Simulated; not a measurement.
# ErS2Tl, PBE +U with spin-orbit coupling: a self-consistent calculation at fixed positions

Program: an electronic-structure code (development build), plane waves with its own PAW datasets. The cell is strained, with displaced atoms. It was generated, and needn't be a real material.

## Input

Lengths are in Å, energies in eV and positions fractional. Keys for the starting density, mixing and convergence are left out.

```yaml
crystal:
  lattice:
    - [2.038735, 3.579714, 0.068053]
    - [-2.034841, 3.577466, 0.0855]
    - [-0.034246, -2.218312, 7.381473]
  atoms:
    - { symbol: Er, position: [0.94958, 0.038842, 0.998152], spin: 3, spin_axis: [0.08468, 0.88272, 0.4622] }
    - { symbol: S, position: [0.213172, 0.341443, 0.810846] }
    - { symbol: S, position: [0.755461, 0.721024, 0.156965] }
    - { symbol: Tl, position: [0.524638, 0.479799, 0.462662] }
kpoints:
  mp_grid: { grid: [5, 5, 3], shift: [0.5, 0.5, 0.0] }
magnetization:
  noncollinear: true
  spin_orbit: true
scf:
  occupations: { method: fermi_dirac }
hamiltonian:
  pseudopotentials: { kind: paw_fr }
  xc: pbe
  hubbard:
    sites: [{ species: Er, l: f, u_eff: 4.27 }]
    projectors: all-electron-ortho-atomic
basis:
  ecutwfc: 420
```

## Result

- Free energy: -25390.0115 eV per cell, -6347.5029 eV per atom (its zero depends on the PAW datasets)
- Energy extrapolated to zero smearing: -25390.0100 eV per cell
- Valence electrons: 47
- k-points at the start of the run: 75
- Spin: spinor wavefunctions
- Total spin moment of the cell: about (-1.1, -0.7, 2.3) μB

Electrons near each atom are the smooth valence density's integral over a sphere (radii in Å: Er 1.40, S 1.32, Tl 1.40). The spheres may overlap, only waves up to 11 Å⁻¹ are summed, and the values aren't ionic charges. The spin moments are the program's own, under a smooth weight round each atom that overlaps its neighbours', so an atom can show some of a neighbour's spin and they needn't add up to the total.

| Atom | Electrons | Spin moment (x, y, z), μB |
|---|---|---|
| Er 1 | 19.90 | -1.07, -0.69, 2.20 |
| S 2 | 5.34 | -0.01, 0.00, 0.01 |
| S 3 | 5.45 | -0.01, 0.00, 0.01 |
| Tl 4 | 11.13 | 0.00, 0.00, 0.00 |

Eigenvalues of the Hubbard occupation matrices (spin and orbital together):

- Er 1 4f: 0.00 0.02 0.07 1.00 1.00 1.00 1.00 1.00 1.00 1.00 1.00 1.00 1.00 1.00

Long-wave Fourier components of the smooth valence density, as its integral over the cell times exp(-iG·r), in electrons:

| h k l | d, Å | Re | Im |
|---|---|---|---|
| 0 0 1 | 7.427 | 13.9 | -1.87 |
| 0 0 2 | 3.714 | 19.6 | 3.34 |
| 0 1 0 | 3.510 | 4.80 | -4.30 |
| 1 1 -1 | 3.507 | 6.35 | 3.36 |
| 1 0 0 | 3.506 | 7.91 | 6.22 |
| 1 1 0 | 3.449 | 17.0 | 1.58 |
| 1 0 -1 | 3.361 | 16.6 | 1.73 |
| 0 1 -1 | 3.343 | 16.4 | -2.85 |
| 0 1 1 | 3.027 | 24.1 | -1.18 |
| 1 0 1 | 3.008 | 25.6 | 6.20 |
| 1 1 -2 | 2.951 | 23.9 | -3.70 |
| 1 1 1 | 2.851 | 4.19 | -0.15 |
| 1 0 -2 | 2.754 | 3.86 | 8.03 |
| 0 1 -2 | 2.732 | 4.85 | -0.52 |

This state isn't known to be the ground state. An open f shell has many self-consistent states, and a run often ends in a higher one.
